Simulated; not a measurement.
# F8Cr3K, a composed functional: a self-consistent calculation at fixed positions

Program: an electronic-structure code (development build), plane waves with its own PAW datasets. The cell is disordered. It was generated, and needn't be a real material.

## Input

Lengths are in Å, energies in eV and positions fractional. Keys for the starting density, mixing and convergence are left out.

```yaml
crystal:
  lattice:
    - [5.556886, -0.36747, 0.263406]
    - [0.899694, 6.83997, -0.160896]
    - [-0.532078, 0.132118, 5.437372]
  atoms:
    - { symbol: F, position: [0.955602, 0.469999, 0.086355] }
    - { symbol: F, position: [0.8195, 0.308102, 0.826936] }
    - { symbol: F, position: [0.536773, 0.032777, 0.842789] }
    - { symbol: F, position: [0.005029, 0.97213, 0.947423] }
    - { symbol: F, position: [0.233475, 0.031939, 0.523576] }
    - { symbol: F, position: [0.779161, 0.778639, 0.05843] }
    - { symbol: Cr, position: [0.407254, 0.360765, 0.541836] }
    - { symbol: Cr, position: [0.354975, 0.799269, 0.182256] }
    - { symbol: Cr, position: [0.849406, 0.164809, 0.302588] }
    - { symbol: K, position: [0.887687, 0.67862, 0.564374] }
    - { symbol: F, position: [0.518961, 0.326741, 0.996383] }
    - { symbol: F, position: [0.17657, 0.255178, 0.899694] }
kpoints:
  mp_grid: { grid: [3, 3, 4], shift: [0.0, 0.0, 0.0] }
magnetization:
  spin_polarized: false
scf:
  occupations: { method: fermi_dirac }
  lower_state_search: "off"
hamiltonian:
  pseudopotentials: { kind: paw }
  xc:
    exchange: { pbe: { weight: 1.0, kappa: 0.494, mu: 0.2222 } }
    correlation: lda
basis:
  ecutwfc: 420
```

## Result

- Free energy: -18253.6199 eV per cell, -1521.1350 eV per atom (its zero depends on the PAW datasets)
- Energy extrapolated to zero smearing: -18253.0591 eV per cell
- Valence electrons: 107
- k-points at the start of the run: 19
- Spin: not polarised

Electrons near each atom are the smooth valence density's integral over a sphere (radii in Å: F 0.96, Cr 1.40, K 1.40). The spheres may overlap, only waves up to 11 Å⁻¹ are summed, and the values aren't ionic charges.

| Atom | Electrons |
|---|---|
| F 1 | 6.54 |
| F 2 | 6.51 |
| F 3 | 6.53 |
| F 4 | 6.54 |
| F 5 | 6.56 |
| F 6 | 6.56 |
| Cr 7 | 12.44 |
| Cr 8 | 12.38 |
| Cr 9 | 12.38 |
| K 10 | 7.80 |
| F 11 | 6.52 |
| F 12 | 6.48 |

Long-wave Fourier components of the smooth valence density, as its integral over the cell times exp(-iG·r), in electrons:

| h k l | d, Å | Re | Im |
|---|---|---|---|
| 0 1 0 | 6.887 | 7.58 | -16.7 |
| 1 0 0 | 5.557 | 2.66 | 2.31 |
| 0 0 1 | 5.457 | 13.1 | -3.46 |
| 1 1 0 | 4.464 | 3.11 | -1.74 |
| 0 1 -1 | 4.295 | -8.14 | 5.69 |
| 0 1 1 | 4.259 | 15.8 | 0.99 |
| 1 -1 0 | 4.197 | 0.66 | -5.80 |
| 1 0 -1 | 3.997 | 3.38 | 11.3 |
| 1 0 1 | 3.798 | 6.46 | 5.32 |
| 1 1 -1 | 3.537 | 6.03 | 7.60 |
| 0 2 0 | 3.443 | -15.3 | 13.0 |
| 1 -1 -1 | 3.382 | -21.9 | -4.18 |
| 1 1 1 | 3.379 | -11.9 | -19.9 |
| 1 -1 1 | 3.275 | 4.92 | 18.1 |

This state isn't known to be the ground state.
